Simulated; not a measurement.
# K2Se4Nb2, PBE: a self-consistent calculation at fixed positions

Program: an electronic-structure code (development build), plane waves with its own PAW datasets. The cell is strained, with displaced atoms. It was generated, and needn't be a real material.

## Input

Lengths are in Å, energies in eV and positions fractional. Keys for the starting density, mixing and convergence are left out.

```yaml
crystal:
  lattice:
    - [3.460096, 0.0042, -0.000125]
    - [-1.72641, 3.001965, -0.035973]
    - [-0.000611, -0.203744, 17.037703]
  atoms:
    - { symbol: K, position: [0.964131, 0.968668, 0.999669] }
    - { symbol: K, position: [0.021785, 0.047691, 0.498057] }
    - { symbol: Se, position: [0.32457, 0.669974, 0.154331] }
    - { symbol: Se, position: [0.670009, 0.343294, 0.654325] }
    - { symbol: Se, position: [0.327394, 0.651929, 0.350389] }
    - { symbol: Se, position: [0.695741, 0.373573, 0.842481] }
    - { symbol: Nb, position: [0.936368, 0.978173, 0.247214] }
    - { symbol: Nb, position: [0.012186, 0.988861, 0.750696] }
kpoints:
  mp_grid: { grid: [6, 6, 1], shift: [0.5, 0.0, 0.0] }
magnetization:
  spin_polarized: false
scf:
  occupations: { method: fermi_dirac }
  lower_state_search: "off"
hamiltonian:
  pseudopotentials: { kind: paw }
  xc: pbe
basis:
  ecutwfc: 420
```

## Result

- Free energy: -34063.4806 eV per cell, -4257.9351 eV per atom (its zero depends on the PAW datasets)
- Energy extrapolated to zero smearing: -34063.4752 eV per cell
- Valence electrons: 108
- k-points at the start of the run: 18
- Spin: not polarised

Electrons near each atom are the smooth valence density's integral over a sphere (radii in Å: K 1.40, Se 1.40, Nb 1.40). The spheres may overlap, only waves up to 11 Å⁻¹ are summed, and the values aren't ionic charges.

| Atom | Electrons |
|---|---|
| K 1 | 7.88 |
| K 2 | 7.90 |
| Se 3 | 15.31 |
| Se 4 | 15.25 |
| Se 5 | 15.18 |
| Se 6 | 15.31 |
| Nb 7 | 11.45 |
| Nb 8 | 11.56 |

Long-wave Fourier components of the smooth valence density, as its integral over the cell times exp(-iG·r), in electrons:

| h k l | d, Å | Re | Im |
|---|---|---|---|
| 0 0 1 | 17.034 | -0.37 | 0.36 |
| 0 0 2 | 8.517 | -29.1 | 0.00 |
| 0 0 3 | 5.678 | -1.20 | -2.29 |
| 0 0 4 | 4.258 | -8.09 | 1.31 |
| 0 0 5 | 3.407 | 3.77 | 0.08 |
| 0 1 0 | 3.003 | -1.98 | 2.48 |
| 1 0 0 | 3.001 | 4.00 | 3.03 |
| 1 -1 0 | 2.995 | 2.37 | 0.99 |
| 0 1 -1 | 2.970 | -29.1 | 5.43 |
| 1 0 -1 | 2.962 | 30.2 | 0.97 |
| 1 -1 1 | 2.956 | 33.7 | -0.19 |
| 1 0 1 | 2.950 | -27.6 | 3.54 |
| 0 1 1 | 2.946 | 29.3 | 1.56 |
| 1 -1 -1 | 2.944 | -33.9 | -2.19 |

This state isn't known to be the ground state.
